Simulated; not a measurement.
# Ni4Sb4Te4, PBE: a self-consistent calculation at fixed positions

Program: an electronic-structure code (development build), plane waves with its own PAW datasets. The cell is disordered. It was generated, and needn't be a real material.

## Input

Lengths are in Å, energies in eV and positions fractional. Keys for the starting density, mixing and convergence are left out.

```yaml
crystal:
  lattice:
    - [5.899337, 0.150255, 0.146999]
    - [-0.131452, 5.778445, -0.42818]
    - [-0.978417, 0.091525, 8.19097]
  atoms:
    - { symbol: Ni, position: [0.794999, 0.11982, 0.740444] }
    - { symbol: Ni, position: [0.509874, 0.246399, 0.98846] }
    - { symbol: Ni, position: [0.276154, 0.821821, 0.165606] }
    - { symbol: Ni, position: [0.458148, 0.477809, 0.70286] }
    - { symbol: Sb, position: [0.68504, 0.531586, 0.267625] }
    - { symbol: Sb, position: [0.231755, 0.310563, 0.271633] }
    - { symbol: Sb, position: [0.68571, 0.784349, 0.964381] }
    - { symbol: Sb, position: [0.96032, 0.565919, 0.587995] }
    - { symbol: Te, position: [0.219515, 0.895099, 0.823481] }
    - { symbol: Te, position: [0.829858, 0.022255, 0.315142] }
    - { symbol: Te, position: [0.067476, 0.45399, 0.941932] }
    - { symbol: Te, position: [0.456967, 0.874088, 0.510749] }
kpoints:
  mp_grid: { grid: [3, 3, 3], shift: [0.5, 0.0, 0.0] }
magnetization:
  spin_polarized: false
scf:
  occupations: { method: fermi_dirac, width: 0.1083 }
  lower_state_search: "off"
hamiltonian:
  pseudopotentials: { kind: paw }
  xc: pbe
basis:
  ecutwfc: 420
```

## Result

- Free energy: -77210.9988 eV per cell, -6434.2499 eV per atom (its zero depends on the PAW datasets)
- Energy extrapolated to zero smearing: -77210.7962 eV per cell
- Valence electrons: 196
- k-points at the start of the run: 14
- Spin: not polarised

Electrons near each atom are the smooth valence density's integral over a sphere (radii in Å: Ni 1.38, Sb 1.40, Te 1.40). The spheres may overlap, only waves up to 11 Å⁻¹ are summed, and the values aren't ionic charges.

| Atom | Electrons |
|---|---|
| Ni 1 | 17.17 |
| Ni 2 | 17.25 |
| Ni 3 | 17.21 |
| Ni 4 | 17.15 |
| Sb 5 | 13.07 |
| Sb 6 | 13.01 |
| Sb 7 | 13.01 |
| Sb 8 | 12.98 |
| Te 9 | 14.05 |
| Te 10 | 14.06 |
| Te 11 | 14.04 |
| Te 12 | 14.00 |

Long-wave Fourier components of the smooth valence density, as its integral over the cell times exp(-iG·r), in electrons:

| h k l | d, Å | Re | Im |
|---|---|---|---|
| 0 0 1 | 8.199 | 17.9 | 8.98 |
| 1 0 0 | 5.877 | -18.6 | -0.48 |
| 0 1 0 | 5.785 | -2.04 | 5.02 |
| 1 0 -1 | 5.004 | 1.04 | -8.64 |
| 0 1 -1 | 4.866 | -4.46 | -2.13 |
| 0 1 1 | 4.599 | 6.03 | -12.0 |
| 1 0 1 | 4.578 | -12.1 | -10.6 |
| 1 -1 0 | 4.133 | -11.6 | 5.73 |
| 1 1 0 | 4.113 | 9.15 | 5.27 |
| 0 0 2 | 4.099 | -21.4 | 2.76 |
| 1 1 -1 | 3.847 | 12.8 | -2.67 |
| 1 -1 -1 | 3.725 | 2.66 | -4.64 |
| 1 -1 1 | 3.657 | -5.05 | -22.9 |
| 1 1 1 | 3.527 | -16.3 | 22.2 |

This state isn't known to be the ground state.
